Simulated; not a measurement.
# Ni4Si2O8, r2SCAN: a self-consistent calculation at fixed positions

Program: an electronic-structure code (development build), plane waves with its own PAW datasets. The cell matches entry 9000729 of the Crystallography Open Database, at 1.043 times its volume per atom.

## Input

Lengths are in Å, energies in eV and positions fractional. Keys for the starting density, mixing and convergence are left out.

```yaml
crystal:
  lattice:
    - [0.0, 4.10450848, 4.10450848]
    - [4.10450848, 0.0, 4.10450848]
    - [4.10450848, 4.10450848, 0.0]
  atoms:
    - { symbol: Ni, position: [0.5, 0.5, 0.5] }
    - { symbol: Ni, position: [0.0, 0.5, 0.5] }
    - { symbol: Ni, position: [0.5, 0.5, 0.0] }
    - { symbol: Ni, position: [0.5, 0.0, 0.5] }
    - { symbol: Si, position: [0.125, 0.125, 0.125] }
    - { symbol: Si, position: [0.875, 0.875, 0.875] }
    - { symbol: O, position: [0.2435, 0.2435, 0.2435] }
    - { symbol: O, position: [0.2305, 0.7565, 0.7565] }
    - { symbol: O, position: [0.2435, 0.2435, 0.7695] }
    - { symbol: O, position: [0.7565, 0.2305, 0.7565] }
    - { symbol: O, position: [0.7695, 0.2435, 0.2435] }
    - { symbol: O, position: [0.7565, 0.7565, 0.7565] }
    - { symbol: O, position: [0.2435, 0.7695, 0.2435] }
    - { symbol: O, position: [0.7565, 0.7565, 0.2305] }
kpoints:
  mp_grid: { grid: [4, 4, 4], shift: [0.0, 0.0, 0.0] }
magnetization:
  spin_polarized: false
scf:
  occupations: { method: fermi_dirac }
  lower_state_search: "off"
hamiltonian:
  pseudopotentials: { kind: paw }
  xc: r2scan
basis:
  ecutwfc: 500
```

## Result

- Free energy: -29207.8706 eV per cell, -2086.2765 eV per atom (its zero depends on the PAW datasets)
- Energy extrapolated to zero smearing: -29207.5154 eV per cell
- Valence electrons: 128
- k-points at the start of the run: 8
- Spin: not polarised

Electrons near each atom are the smooth valence density's integral over a sphere (radii in Å: Ni 1.38, Si 1.40, O 0.95). The spheres may overlap, only waves up to 11 Å⁻¹ are summed, and the values aren't ionic charges.

| Atom | Electrons |
|---|---|
| Ni 1 | 17.54 |
| Ni 2 | 17.54 |
| Ni 3 | 17.54 |
| Ni 4 | 17.54 |
| Si 5 | 6.27 |
| Si 6 | 6.27 |
| O 7 | 5.79 |
| O 8 | 5.79 |
| O 9 | 5.79 |
| O 10 | 5.79 |
| O 11 | 5.79 |
| O 12 | 5.79 |
| O 13 | 5.79 |
| O 14 | 5.79 |

Long-wave Fourier components of the smooth valence density, as its integral over the cell times exp(-iG·r), in electrons:

| h k l | d, Å | Re | Im |
|---|---|---|---|
| 0 0 1 | 4.739 | -25.8 | 0.00 |
| 0 1 0 | 4.739 | -25.8 | 0.00 |
| 1 0 0 | 4.739 | -25.8 | 0.00 |
| 1 1 1 | 4.739 | 25.8 | 0.00 |
| 0 1 -1 | 2.902 | 1.75 | 0.00 |
| 1 0 -1 | 2.902 | 1.75 | 0.00 |
| 1 1 2 | 2.902 | -1.75 | 0.00 |
| 1 -1 0 | 2.902 | 1.75 | 0.00 |
| 1 2 1 | 2.902 | -1.75 | 0.00 |
| 2 1 1 | 2.902 | -1.75 | 0.00 |
| 0 1 2 | 2.475 | -25.7 | 0.00 |
| 0 2 1 | 2.475 | -25.7 | 0.00 |
| 1 0 2 | 2.475 | -25.7 | 0.00 |
| 1 1 -1 | 2.475 | 25.7 | 0.00 |

This state isn't known to be the ground state.
